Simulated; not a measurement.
# Au12Cd4, a composed functional: a self-consistent calculation at fixed positions

Program: an electronic-structure code (development build), plane waves with its own PAW datasets. The cell is a known structure type with other elements put in, at an estimated volume, with no exact symmetry. It was generated, and needn't be a real material.

## Input

Lengths are in Å, energies in eV and positions fractional. Keys for the starting density, mixing and convergence are left out.

```yaml
crystal:
  lattice:
    - [0.00322209, 5.92535247, 0.00580174]
    - [8.85807368, -2.95787334, 0.00062162]
    - [-0.0023665, -0.00581067, -5.93698669]
  atoms:
    - { symbol: Au, position: [0.509643, 0.502604, 0.756505] }
    - { symbol: Au, position: [0.992071, 0.49811, 0.240519] }
    - { symbol: Au, position: [0.490083, 0.494436, 0.249891] }
    - { symbol: Au, position: [0.991877, 0.488598, 0.768161] }
    - { symbol: Cd, position: [0.348895, 0.719825, 0.007492] }
    - { symbol: Cd, position: [0.156018, 0.279523, 0.503375] }
    - { symbol: Cd, position: [0.626954, 0.268357, 0.98472] }
    - { symbol: Cd, position: [0.867975, 0.725874, 0.497135] }
    - { symbol: Au, position: [0.166024, 0.333378, 0.995766] }
    - { symbol: Au, position: [0.316811, 0.668662, 0.515835] }
    - { symbol: Au, position: [0.841134, 0.668455, 0.9963] }
    - { symbol: Au, position: [0.66015, 0.324262, 0.497304] }
    - { symbol: Au, position: [0.185748, 0.998203, 0.690398] }
    - { symbol: Au, position: [0.288766, 0.999886, 0.191243] }
    - { symbol: Au, position: [0.819463, 0.004723, 0.308601] }
    - { symbol: Au, position: [0.693609, 0.002765, 0.81964] }
kpoints:
  mp_grid: { grid: [3, 2, 3], shift: [0.0, 0.0, 0.0] }
magnetization:
  spin_polarized: false
scf:
  occupations: { method: fermi_dirac }
  lower_state_search: "off"
hamiltonian:
  pseudopotentials: { kind: paw }
  xc: { exchange: b88, correlation: none }
basis:
  ecutwfc: 420
```

## Result

- Free energy: -189504.2962 eV per cell, -11844.0185 eV per atom (its zero depends on the PAW datasets)
- Energy extrapolated to zero smearing: -189504.1885 eV per cell
- Valence electrons: 308
- k-points at the start of the run: 10
- Spin: not polarised

Electrons near each atom are the smooth valence density's integral over a sphere (radii in Å: Au 1.40, Cd 1.40). The spheres may overlap, only waves up to 11 Å⁻¹ are summed, and the values aren't ionic charges.

| Atom | Electrons |
|---|---|
| Au 1 | 18.22 |
| Au 2 | 18.22 |
| Au 3 | 18.17 |
| Au 4 | 18.30 |
| Cd 5 | 18.77 |
| Cd 6 | 18.78 |
| Cd 7 | 18.79 |
| Cd 8 | 18.74 |
| Au 9 | 18.19 |
| Au 10 | 18.01 |
| Au 11 | 18.13 |
| Au 12 | 18.04 |
| Au 13 | 17.67 |
| Au 14 | 17.67 |
| Au 15 | 17.67 |
| Au 16 | 17.66 |

Long-wave Fourier components of the smooth valence density, as its integral over the cell times exp(-iG·r), in electrons:

| h k l | d, Å | Re | Im |
|---|---|---|---|
| 0 1 0 | 8.860 | -46.4 | -2.82 |
| 0 0 1 | 5.937 | 4.51 | 2.54 |
| 1 0 0 | 5.621 | 4.56 | -3.98 |
| 1 -1 0 | 5.618 | 0.78 | -4.73 |
| 0 1 -1 | 4.934 | -4.00 | 1.53 |
| 0 1 1 | 4.930 | -1.43 | -1.31 |
| 0 2 0 | 4.430 | 26.0 | 0.17 |
| 1 1 0 | 4.185 | 3.25 | 6.17 |
| 1 -2 0 | 4.181 | 1.53 | 1.22 |
| 1 0 -1 | 4.086 | -14.6 | 3.96 |
| 1 -1 -1 | 4.084 | -21.1 | 4.25 |
| 1 0 1 | 4.078 | -18.9 | -0.99 |
| 1 -1 1 | 4.077 | -22.0 | -0.58 |
| 0 2 -1 | 3.552 | 5.05 | 0.14 |

This state isn't known to be the ground state.
